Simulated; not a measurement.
# Pd10As2, r2SCAN: a self-consistent calculation at fixed positions

Program: an electronic-structure code (development build), plane waves with its own PAW datasets. The cell is a slab in vacuum. It was generated, and needn't be a real material.

## Input

Lengths are in Å, energies in eV and positions fractional. Keys for the starting density, mixing and convergence are left out.

```yaml
crystal:
  lattice:
    - [7.859974, 0.0, 0.0]
    - [0.314051, -4.653312, 0.0]
    - [0.0, 0.0, 19.67275004]
  atoms:
    - { symbol: Pd, position: [0.560968, 0.947398, 0.56186039] }
    - { symbol: As, position: [0.765094, 0.519182, 0.54422666] }
    - { symbol: As, position: [0.304723, 0.145857, 0.43779227] }
    - { symbol: Pd, position: [0.002924, 0.181541, 0.44210727] }
    - { symbol: Pd, position: [0.033914, 0.508027, 0.55348203] }
    - { symbol: Pd, position: [0.512268, 0.775707, 0.43206974] }
    - { symbol: Pd, position: [0.861961, 0.036456, 0.56793026] }
    - { symbol: Pd, position: [0.259108, 0.964942, 0.54869511] }
    - { symbol: Pd, position: [0.868796, 0.719847, 0.44572262] }
    - { symbol: Pd, position: [0.178673, 0.656011, 0.44663512] }
    - { symbol: Pd, position: [0.700987, 0.26234, 0.46629022] }
    - { symbol: Pd, position: [0.389068, 0.491235, 0.51644237] }
kpoints:
  mp_grid: { grid: [3, 4, 1], shift: [0.5, 0.5, 0.0] }
magnetization:
  spin_polarized: false
scf:
  occupations: { method: cold, width: 0.053 }
  lower_state_search: "off"
hamiltonian:
  pseudopotentials: { kind: paw }
  xc: r2scan
efield:
  axis: 3
  dipole_correction: true
basis:
  ecutwfc: 500
```

## Result

- Free energy: -79578.1394 eV per cell, -6631.5116 eV per atom (its zero depends on the PAW datasets)
- Energy extrapolated to zero smearing: -79578.1394 eV per cell
- Valence electrons: 210
- k-points at the start of the run: 6
- Spin: not polarised

Electrons near each atom are the smooth valence density's integral over a sphere (radii in Å: Pd 1.40, As 1.40). The spheres may overlap, only waves up to 11 Å⁻¹ are summed, and the values aren't ionic charges.

| Atom | Electrons |
|---|---|
| Pd 1 | 17.54 |
| As 2 | 15.44 |
| As 3 | 14.61 |
| Pd 4 | 17.64 |
| Pd 5 | 17.71 |
| Pd 6 | 17.53 |
| Pd 7 | 17.56 |
| Pd 8 | 17.58 |
| Pd 9 | 17.69 |
| Pd 10 | 17.88 |
| Pd 11 | 17.95 |
| Pd 12 | 17.88 |

Long-wave Fourier components of the smooth valence density, as the integral over the cell of the density times exp(-iG·r), in electrons:

| h k l | d, Å | Re | Im |
|---|---|---|---|
| 0 0 1 | 19.673 | -196 | -3.66 |
| 0 0 2 | 9.836 | 157 | 6.39 |
| 1 0 0 | 7.842 | 8.13 | 2.94 |
| 1 0 1 | 7.285 | -13.4 | -2.13 |
| 1 0 -1 | 7.285 | -1.02 | -2.80 |
| 0 0 3 | 6.558 | -102 | -7.57 |
| 1 0 2 | 6.132 | 15.0 | 1.08 |
| 1 0 -2 | 6.132 | -5.91 | 1.29 |
| 1 0 3 | 5.031 | -12.2 | -0.52 |
| 1 0 -3 | 5.031 | 11.0 | 1.49 |
| 0 0 4 | 4.918 | 42.8 | 7.00 |
| 0 1 0 | 4.653 | 4.92 | 9.54 |
| 0 1 1 | 4.528 | -1.39 | -4.60 |
| 0 1 -1 | 4.528 | -4.09 | -12.0 |

This state isn't known to be the ground state.
